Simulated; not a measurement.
# Sb6Mo8, a composed functional: a self-consistent calculation at fixed positions

Program: an electronic-structure code (development build), plane waves with its own PAW datasets. The cell is a known structure type with other elements put in, at an estimated volume. It was generated, and needn't be a real material.

## Input

Lengths are in Å, energies in eV and positions fractional. Keys for the starting density, mixing and convergence are left out.

```yaml
crystal:
  lattice:
    - [-4.357138, 4.357138, 4.357138]
    - [4.357138, -4.357138, 4.357138]
    - [4.357138, 4.357138, -4.357138]
  atoms:
    - { symbol: Sb, position: [0.25, 0.625, 0.375] }
    - { symbol: Sb, position: [0.375, 0.25, 0.625] }
    - { symbol: Sb, position: [0.75, 0.875, 0.125] }
    - { symbol: Sb, position: [0.125, 0.75, 0.875] }
    - { symbol: Sb, position: [0.625, 0.375, 0.25] }
    - { symbol: Sb, position: [0.875, 0.125, 0.75] }
    - { symbol: Mo, position: [0.148, 0.148, 0.148] }
    - { symbol: Mo, position: [0.852, 0.5, 0.0] }
    - { symbol: Mo, position: [0.5, 0.0, 0.352] }
    - { symbol: Mo, position: [0.0, 0.852, 0.5] }
    - { symbol: Mo, position: [0.352, 0.5, 0.0] }
    - { symbol: Mo, position: [0.648, 0.648, 0.648] }
    - { symbol: Mo, position: [0.0, 0.352, 0.5] }
    - { symbol: Mo, position: [0.5, 0.0, 0.852] }
kpoints:
  mp_grid: { grid: [3, 3, 3], shift: [0.0, 0.0, 0.0] }
magnetization:
  spin_polarized: false
scf:
  occupations: { method: fermi_dirac }
  lower_state_search: "off"
hamiltonian:
  pseudopotentials: { kind: paw }
  xc:
    exchange: { pbe: { weight: 1.0, kappa: 0.507, mu: 0.1191 } }
    correlation: lyp
basis:
  ecutwfc: 420
```

## Result

- Free energy: -77364.7750 eV per cell, -5526.0554 eV per atom (its zero depends on the PAW datasets)
- Energy extrapolated to zero smearing: -77364.4437 eV per cell
- Valence electrons: 202
- k-points at the start of the run: 4
- Spin: not polarised

Electrons near each atom are the smooth valence density's integral over a sphere (radii in Å: Sb 1.40, Mo 1.40). The spheres may overlap, only waves up to 11 Å⁻¹ are summed, and the values aren't ionic charges.

| Atom | Electrons |
|---|---|
| Sb 1 | 13.15 |
| Sb 2 | 13.15 |
| Sb 3 | 13.15 |
| Sb 4 | 13.15 |
| Sb 5 | 13.15 |
| Sb 6 | 13.15 |
| Mo 7 | 12.29 |
| Mo 8 | 12.29 |
| Mo 9 | 12.29 |
| Mo 10 | 12.29 |
| Mo 11 | 12.29 |
| Mo 12 | 12.29 |
| Mo 13 | 12.29 |
| Mo 14 | 12.29 |

Long-wave Fourier components of the smooth valence density, as its integral over the cell times exp(-iG·r), in electrons:

| h k l | d, Å | Re | Im |
|---|---|---|---|
| 0 1 1 | 3.558 | -2.92 | 11.2 |
| 0 1 -2 | 3.558 | -2.92 | 11.2 |
| 0 2 -1 | 3.558 | 2.92 | 11.2 |
| 1 0 1 | 3.558 | -2.92 | 11.2 |
| 1 0 -2 | 3.558 | 2.92 | -11.2 |
| 1 1 0 | 3.558 | -2.92 | 11.2 |
| 1 1 -2 | 3.558 | 2.92 | -11.2 |
| 1 -2 0 | 3.558 | -2.92 | 11.2 |
| 1 -2 1 | 3.558 | 2.92 | -11.2 |
| 2 0 -1 | 3.558 | -2.92 | -11.2 |
| 2 -1 0 | 3.558 | 2.92 | 11.2 |
| 2 -1 -1 | 3.558 | 2.92 | 11.2 |
| 0 0 2 | 3.081 | 4.37 | 0.00 |
| 0 2 0 | 3.081 | 4.37 | 0.00 |

This state isn't known to be the ground state.
